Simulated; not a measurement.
# GeCl2, r2SCAN: a self-consistent calculation at fixed positions

Program: an electronic-structure code (development build), plane waves with its own PAW datasets. The system is an isolated atom, molecule or cluster in a periodic box.

## Input

Lengths are in Å, energies in eV and positions fractional. Keys for the starting density, mixing and convergence are left out.

```yaml
crystal:
  lattice:
    - [12.39131, 0.0, 0.0]
    - [0.0, 12.39131, 0.0]
    - [0.0, 0.0, 12.39131]
  atoms:
    - { symbol: Ge, position: [0.5, 0.5, 0.5] }
    - { symbol: Cl, position: [0.5, 0.5, 0.662221842] }
    - { symbol: Cl, position: [0.5, 0.5, 0.337778158] }
kpoints:
  mp_grid: { grid: [1, 1, 1], shift: [0.0, 0.0, 0.0] }
magnetization:
  spin_polarized: false
scf:
  occupations: { method: gaussian, width: 0.0439 }
  lower_state_search: "off"
hamiltonian:
  pseudopotentials: { kind: paw }
  xc: r2scan
basis:
  ecutwfc: 500
```

## Result

- Free energy: -6468.6347 eV per cell, -2156.2116 eV per atom (its zero depends on the PAW datasets)
- Energy extrapolated to zero smearing: -6468.6347 eV per cell
- Valence electrons: 28
- k-points at the start of the run: 1
- Spin: not polarised

Electrons near each atom are the smooth valence density's integral over a sphere (radii in Å: Ge 1.40, Cl 1.28). The spheres may overlap, only waves up to 11 Å⁻¹ are summed, and the values aren't ionic charges.

| Atom | Electrons |
|---|---|
| Ge 1 | 13.34 |
| Cl 2 | 6.37 |
| Cl 3 | 6.37 |

Long-wave Fourier components of the smooth valence density, as its integral over the cell times exp(-iG·r), in electrons:

| h k l | d, Å | Re | Im |
|---|---|---|---|
| 0 0 1 | 12.391 | -20.5 | 0.00 |
| 0 1 0 | 12.391 | -27.0 | 0.00 |
| 1 0 0 | 12.391 | -27.0 | 0.00 |
| 0 1 1 | 8.762 | 19.8 | 0.00 |
| 0 1 -1 | 8.762 | 19.8 | 0.00 |
| 1 0 1 | 8.762 | 19.8 | 0.00 |
| 1 0 -1 | 8.762 | 19.8 | 0.00 |
| 1 1 0 | 8.762 | 26.1 | 0.00 |
| 1 -1 0 | 8.762 | 26.1 | 0.00 |
| 1 1 1 | 7.154 | -19.2 | 0.00 |
| 1 1 -1 | 7.154 | -19.2 | 0.00 |
| 1 -1 1 | 7.154 | -19.2 | 0.00 |
| 1 -1 -1 | 7.154 | -19.2 | 0.00 |
| 0 0 2 | 6.196 | 6.83 | 0.00 |

This state isn't known to be the ground state.
